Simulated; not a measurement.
# Rh5Fe, r2SCAN: a self-consistent calculation at fixed positions

Program: an electronic-structure code (development build), plane waves with its own PAW datasets. The cell is a known structure type with other elements put in, at an estimated volume. It was generated, and needn't be a real material.

## Input

Lengths are in Å, energies in eV and positions fractional. Keys for the starting density, mixing and convergence are left out.

```yaml
crystal:
  lattice:
    - [4.782203, 0.0, 0.0]
    - [-2.391101, 4.14151, 0.0]
    - [0.0, 0.0, 3.866876]
  atoms:
    - { symbol: Rh, position: [0.5, 0.0, 0.5] }
    - { symbol: Rh, position: [0.5, 0.5, 0.5] }
    - { symbol: Rh, position: [0.0, 0.5, 0.5] }
    - { symbol: Rh, position: [0.3333, 0.6667, 0.0] }
    - { symbol: Rh, position: [0.6666, 0.3333, 0.0] }
    - { symbol: Fe, position: [0.0, 0.0, 0.0] }
kpoints:
  mp_grid: { grid: [4, 4, 5], shift: [0.0, 0.0, 0.5] }
magnetization:
  spin_polarized: false
scf:
  occupations: { method: cold, width: 0.0102 }
  lower_state_search: "off"
hamiltonian:
  pseudopotentials: { kind: paw }
  xc: r2scan
basis:
  ecutwfc: 500
```

## Result

- Free energy: -36553.6742 eV per cell, -6092.2790 eV per atom (its zero depends on the PAW datasets)
- Energy extrapolated to zero smearing: -36553.6740 eV per cell
- Valence electrons: 101
- k-points at the start of the run: 21
- Spin: not polarised

Electrons near each atom are the smooth valence density's integral over a sphere (radii in Å: Rh 1.40, Fe 1.40). The spheres may overlap, only waves up to 11 Å⁻¹ are summed, and the values aren't ionic charges.

| Atom | Electrons |
|---|---|
| Rh 1 | 17.31 |
| Rh 2 | 17.31 |
| Rh 3 | 17.31 |
| Rh 4 | 17.19 |
| Rh 5 | 17.19 |
| Fe 6 | 15.33 |

Long-wave Fourier components of the smooth valence density, as its integral over the cell times exp(-iG·r), in electrons:

| h k l | d, Å | Re | Im |
|---|---|---|---|
| 0 1 0 | 4.141 | -13.0 | 0.00 |
| 1 -1 0 | 4.141 | -13.1 | 0.00 |
| 1 0 0 | 4.141 | -13.1 | 0.00 |
| 0 0 1 | 3.867 | 0.19 | 0.00 |
| 0 1 1 | 2.826 | 11.0 | 0.00 |
| 0 1 -1 | 2.826 | 11.0 | 0.00 |
| 1 0 1 | 2.826 | 11.0 | 0.00 |
| 1 0 -1 | 2.826 | 11.0 | 0.00 |
| 1 -1 1 | 2.826 | 11.0 | 0.00 |
| 1 -1 -1 | 2.826 | 11.0 | 0.00 |
| 1 -2 0 | 2.391 | 18.2 | 0.01 |
| 1 1 0 | 2.391 | 18.2 | 0.01 |
| 2 -1 0 | 2.391 | 18.2 | 0.01 |
| 0 2 0 | 2.071 | 22.7 | 0.00 |

This state isn't known to be the ground state.
